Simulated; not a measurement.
# Ga2LiIr, r2SCAN: a self-consistent calculation at fixed positions

Program: an electronic-structure code (development build), plane waves with its own PAW datasets. The cell is a known structure type with other elements put in, at an estimated volume. It was generated, and needn't be a real material.

## Input

Lengths are in Å, energies in eV and positions fractional. Keys for the starting density, mixing and convergence are left out.

```yaml
crystal:
  lattice:
    - [0.0, 3.094278, 3.094278]
    - [3.094278, 0.0, 3.094278]
    - [3.094278, 3.094278, 0.0]
  atoms:
    - { symbol: Ga, position: [0.25, 0.25, 0.25] }
    - { symbol: Ga, position: [0.75, 0.75, 0.75] }
    - { symbol: Li, position: [0.5, 0.5, 0.5] }
    - { symbol: Ir, position: [0.0, 0.0, 0.0] }
kpoints:
  mp_grid: { grid: [5, 5, 5], shift: [0.0, 0.0, 0.0] }
magnetization:
  spin_polarized: false
scf:
  occupations: { method: fermi_dirac }
  lower_state_search: "off"
hamiltonian:
  pseudopotentials: { kind: paw }
  xc: r2scan
basis:
  ecutwfc: 500
```

## Result

- Free energy: -19736.3789 eV per cell, -4934.0947 eV per atom (its zero depends on the PAW datasets)
- Energy extrapolated to zero smearing: -19736.3428 eV per cell
- Valence electrons: 46
- k-points at the start of the run: 10
- Spin: not polarised

Electrons near each atom are the smooth valence density's integral over a sphere (radii in Å: Ga 1.40, Li 1.40, Ir 1.40). The spheres may overlap, only waves up to 11 Å⁻¹ are summed, and the values aren't ionic charges.

| Atom | Electrons |
|---|---|
| Ga 1 | 12.16 |
| Ga 2 | 12.16 |
| Li 3 | 2.83 |
| Ir 4 | 15.93 |

Long-wave Fourier components of the smooth valence density, as the integral over the cell of the density times exp(-iG·r), in electrons:

| h k l | d, Å | Re | Im |
|---|---|---|---|
| 0 0 1 | 3.573 | 9.59 | 0.00 |
| 0 1 0 | 3.573 | 9.59 | 0.00 |
| 1 0 0 | 3.573 | 9.59 | 0.00 |
| 1 1 1 | 3.573 | 9.59 | 0.00 |
| 0 1 1 | 3.094 | -6.25 | 0.00 |
| 1 0 1 | 3.094 | -6.25 | 0.00 |
| 1 1 0 | 3.094 | -6.25 | 0.00 |
| 1 2 1 | 2.188 | 22.9 | 0.00 |
| 2 1 1 | 2.188 | 22.9 | 0.00 |
| 0 1 -1 | 2.188 | 22.9 | 0.00 |
| 1 0 -1 | 2.188 | 22.9 | 0.00 |
| 1 1 2 | 2.188 | 22.9 | 0.00 |
| 1 -1 0 | 2.188 | 22.9 | 0.00 |
| 0 1 2 | 1.866 | 3.48 | 0.00 |

This state isn't known to be the ground state.
